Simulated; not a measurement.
# P2C2Ba, Hartree-Fock: a self-consistent calculation at fixed positions

Program: an electronic-structure code (development build), plane waves with its own PAW datasets. The cell is a known structure type with other elements put in, at an estimated volume. It was generated, and needn't be a real material.

## Input

Lengths are in Å, energies in eV and positions fractional. Keys for the starting density, mixing and convergence are left out.

```yaml
crystal:
  lattice:
    - [0.0, 3.717201, 0.0]
    - [3.717201, 0.0, 0.0]
    - [1.858601, 1.858601, -5.921522]
  atoms:
    - { symbol: P, position: [0.3523, 0.3523, 0.2954] }
    - { symbol: P, position: [0.6477, 0.6477, 0.7046] }
    - { symbol: C, position: [0.75, 0.25, 0.5] }
    - { symbol: C, position: [0.25, 0.75, 0.5] }
    - { symbol: Ba, position: [0.0, 0.0, 0.0] }
kpoints:
  mp_grid: { grid: [3, 3, 2], shift: [0, 0, 0] }
magnetization:
  spin_polarized: false
scf:
  occupations: { method: fermi_dirac }
hamiltonian:
  pseudopotentials: { kind: paw }
  xc: hf
basis:
  ecutwfc: 420
```

## Result

The hybrid ran on the mesh above. Its free energy and density were then corrected to a 5×5×3 mesh, by adding the change that a PBE run showed between the two meshes.

- Free energy: -7847.4809 eV per cell, -1569.4962 eV per atom (its zero depends on the PAW datasets)
- Valence electrons: 28
- k-points at the start of the run: 8
- Spin: not polarised

Electrons near each atom are the smooth valence density's integral over a sphere (radii in Å: P 1.39, C 1.06, Ba 1.40). The spheres may overlap, only waves up to 11 Å⁻¹ are summed, and the values aren't ionic charges.

| Atom | Electrons |
|---|---|
| P 1 | 4.64 |
| P 2 | 4.64 |
| C 3 | 3.38 |
| C 4 | 3.38 |
| Ba 5 | 7.41 |

Long-wave Fourier components of the smooth valence density, as its integral over the cell times exp(-iG·r), in electrons:

| h k l | d, Å | Re | Im |
|---|---|---|---|
| 0 0 1 | 5.921 | -1.88 | 0.00 |
| 0 1 0 | 3.547 | 1.47 | 0.00 |
| 0 1 1 | 3.547 | 1.47 | 0.00 |
| 1 0 0 | 3.547 | 1.47 | 0.00 |
| 1 0 1 | 3.547 | 1.47 | 0.00 |
| 0 0 2 | 2.961 | 4.71 | 0.00 |
| 0 1 2 | 2.706 | 5.15 | 0.00 |
| 0 1 -1 | 2.706 | 5.13 | 0.00 |
| 1 0 2 | 2.706 | 5.15 | 0.00 |
| 1 0 -1 | 2.706 | 5.13 | 0.00 |
| 1 1 1 | 2.628 | 1.21 | 0.00 |
| 1 -1 0 | 2.628 | 1.22 | 0.00 |
| 1 1 0 | 2.402 | 4.91 | 0.00 |
| 1 1 2 | 2.402 | 4.94 | 0.00 |

A later search on this cell and these settings reached a lower state, so the state above isn't the ground state.
